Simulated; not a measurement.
# O4Cs4Cu4, r2SCAN: a self-consistent calculation at fixed positions

Program: an electronic-structure code (development build), plane waves with its own PAW datasets. The cell matches entry 1536681 of the Crystallography Open Database, at 0.969 times its volume per atom.

## Input

Lengths are in Å, energies in eV and positions fractional. Keys for the starting density, mixing and convergence are left out.

```yaml
crystal:
  lattice:
    - [-5.03224919, -5.06490043, 2.91832854]
    - [-5.03224919, 5.06490043, -2.91832854]
    - [0.0, 5.06490043, 2.91832854]
  atoms:
    - { symbol: O, position: [0.44185, 0.30815, 0.8679] }
    - { symbol: O, position: [0.94185, 0.80815, 0.8679] }
    - { symbol: O, position: [0.05895, 0.19105, 0.1337] }
    - { symbol: O, position: [0.55895, 0.69105, 0.1337] }
    - { symbol: Cs, position: [0.21125, 0.53875, 0.3275] }
    - { symbol: Cs, position: [0.71125, 0.03875, 0.3275] }
    - { symbol: Cs, position: [0.28875, 0.96125, 0.6725] }
    - { symbol: Cs, position: [0.78875, 0.46125, 0.6725] }
    - { symbol: Cu, position: [0.0031, 0.9969, 0.0062] }
    - { symbol: Cu, position: [0.5031, 0.4969, 0.0062] }
    - { symbol: Cu, position: [0.2531, 0.2469, 0.0062] }
    - { symbol: Cu, position: [0.7531, 0.7469, 0.0062] }
kpoints:
  mp_grid: { grid: [3, 3, 4], shift: [0.5, 0.5, 0.0] }
magnetization:
  spin_polarized: true
scf:
  occupations: { method: fermi_dirac }
hamiltonian:
  pseudopotentials: { kind: paw }
  xc: r2scan
basis:
  ecutwfc: 500
```

## Result

- Free energy: -51545.2305 eV per cell, -4295.4359 eV per atom (its zero depends on the PAW datasets)
- Energy extrapolated to zero smearing: -51545.2303 eV per cell
- Valence electrons: 136
- k-points at the start of the run: 14
- Spin: collinear, with every site's spin moment under 0.01 μB

Electrons near each atom are the smooth valence density's integral over a sphere (radii in Å: O 0.95, Cs 1.40, Cu 1.40). The spheres may overlap, only waves up to 11 Å⁻¹ are summed, and the values aren't ionic charges.

| Atom | Electrons |
|---|---|
| O 1 | 5.68 |
| O 2 | 5.68 |
| O 3 | 5.68 |
| O 4 | 5.68 |
| Cs 5 | 6.69 |
| Cs 6 | 6.69 |
| Cs 7 | 6.69 |
| Cs 8 | 6.69 |
| Cu 9 | 19.13 |
| Cu 10 | 19.13 |
| Cu 11 | 19.13 |
| Cu 12 | 19.13 |

Long-wave Fourier components of the smooth valence density, as the integral over the cell of the density times exp(-iG·r), in electrons:

| h k l | d, Å | Re | Im |
|---|---|---|---|
| 1 -1 -1 | 5.065 | 52.8 | 0.00 |
| 0 0 1 | 5.057 | 72.6 | -2.75 |
| 1 -1 0 | 5.057 | 72.6 | -2.75 |
| 2 0 -1 | 3.570 | 33.4 | 0.00 |
| 0 2 1 | 3.570 | -33.4 | 0.00 |
| 0 2 0 | 3.567 | -0.56 | -0.07 |
| 1 1 1 | 3.567 | -0.56 | 0.07 |
| 1 1 -1 | 3.567 | 0.56 | 0.07 |
| 2 0 0 | 3.567 | 0.56 | -0.07 |
| 1 -1 -2 | 2.923 | 54.3 | 2.18 |
| 2 -2 -1 | 2.923 | 54.3 | -2.18 |
| 1 -1 1 | 2.918 | 86.0 | -4.65 |
| 2 -2 -2 | 2.533 | 35.1 | 0.00 |
| 0 0 2 | 2.529 | 47.1 | -4.13 |

This state isn't known to be the ground state.
